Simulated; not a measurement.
# Mo4Te8, PBE: a self-consistent calculation at fixed positions

Program: an electronic-structure code (development build), plane waves with its own PAW datasets. The cell is a known structure type with other elements put in, at an estimated volume. It was generated, and needn't be a real material.

## Input

Lengths are in Å, energies in eV and positions fractional. Keys for the starting density, mixing and convergence are left out.

```yaml
crystal:
  lattice:
    - [3.92747349, 0.0, 0.0]
    - [0.0, 10.89774483, 0.0]
    - [0.0, 0.0, 6.3876295]
  atoms:
    - { symbol: Mo, position: [0.0, 0.0, 0.0], spin: 2.0 }
    - { symbol: Mo, position: [0.0, 0.5, 0.0], spin: 2.0 }
    - { symbol: Mo, position: [0.5, 0.25, 0.5], spin: 2.0 }
    - { symbol: Mo, position: [0.5, 0.75, 0.5], spin: 2.0 }
    - { symbol: Te, position: [0.0, 0.11, 0.36], spin: 0.0 }
    - { symbol: Te, position: [0.0, 0.61, 0.36], spin: 0.0 }
    - { symbol: Te, position: [0.5, 0.14, 0.86], spin: 0.0 }
    - { symbol: Te, position: [0.5, 0.64, 0.86], spin: 0.0 }
    - { symbol: Te, position: [0.0, 0.39, 0.64], spin: 0.0 }
    - { symbol: Te, position: [0.0, 0.89, 0.64], spin: 0.0 }
    - { symbol: Te, position: [0.5, 0.36, 0.14], spin: 0.0 }
    - { symbol: Te, position: [0.5, 0.86, 0.14], spin: 0.0 }
kpoints:
  mp_grid: { grid: [5, 2, 3], shift: [0.5, 0.0, 0.0] }
magnetization:
  spin_polarized: true
scf:
  occupations: { method: fermi_dirac }
hamiltonian:
  pseudopotentials: { kind: paw }
  xc: pbe
basis:
  ecutwfc: 420
```

## Result

- Free energy: -75661.7208 eV per cell, -6305.1434 eV per atom (its zero depends on the PAW datasets)
- Energy extrapolated to zero smearing: -75661.5318 eV per cell
- Valence electrons: 184
- k-points at the start of the run: 12
- Spin: collinear
- Total spin moment of the cell: about 3.2 μB

Electrons near each atom are the smooth valence density's integral over a sphere (radii in Å: Mo 1.40, Te 1.40). The spheres may overlap, only waves up to 11 Å⁻¹ are summed, and the values aren't ionic charges. The spin moments are the program's own, from other spheres that don't overlap.

| Atom | Electrons | Spin moment, μB |
|---|---|---|
| Mo 1 | 12.95 | 0.58 |
| Mo 2 | 12.95 | 0.58 |
| Mo 3 | 12.95 | 0.58 |
| Mo 4 | 12.95 | 0.58 |
| Te 5 | 14.31 | 0.00 |
| Te 6 | 14.31 | 0.00 |
| Te 7 | 14.31 | 0.00 |
| Te 8 | 14.31 | 0.00 |
| Te 9 | 14.31 | 0.00 |
| Te 10 | 14.31 | 0.00 |
| Te 11 | 14.31 | 0.00 |
| Te 12 | 14.31 | 0.00 |

Long-wave Fourier components of the smooth valence density, as its integral over the cell times exp(-iG·r), in electrons:

| h k l | d, Å | Re | Im |
|---|---|---|---|
| 0 2 1 | 4.146 | 29.1 | 0.00 |
| 0 2 -1 | 4.146 | 29.1 | 0.00 |
| 1 0 1 | 3.346 | -17.6 | 0.00 |
| 1 0 -1 | 3.346 | -17.6 | 0.00 |
| 0 0 2 | 3.194 | 18.0 | 0.00 |
| 1 2 0 | 3.186 | 47.8 | 0.00 |
| 1 -2 0 | 3.186 | 47.8 | 0.00 |
| 1 2 1 | 2.851 | -54.1 | 0.00 |
| 1 2 -1 | 2.851 | 54.1 | 0.00 |
| 1 -2 1 | 2.851 | 54.1 | 0.00 |
| 1 -2 -1 | 2.851 | -54.1 | 0.00 |
| 0 2 2 | 2.755 | 66.7 | 0.00 |
| 0 2 -2 | 2.755 | -66.7 | 0.00 |
| 0 4 0 | 2.724 | -36.2 | 0.00 |

This state isn't known to be the ground state.
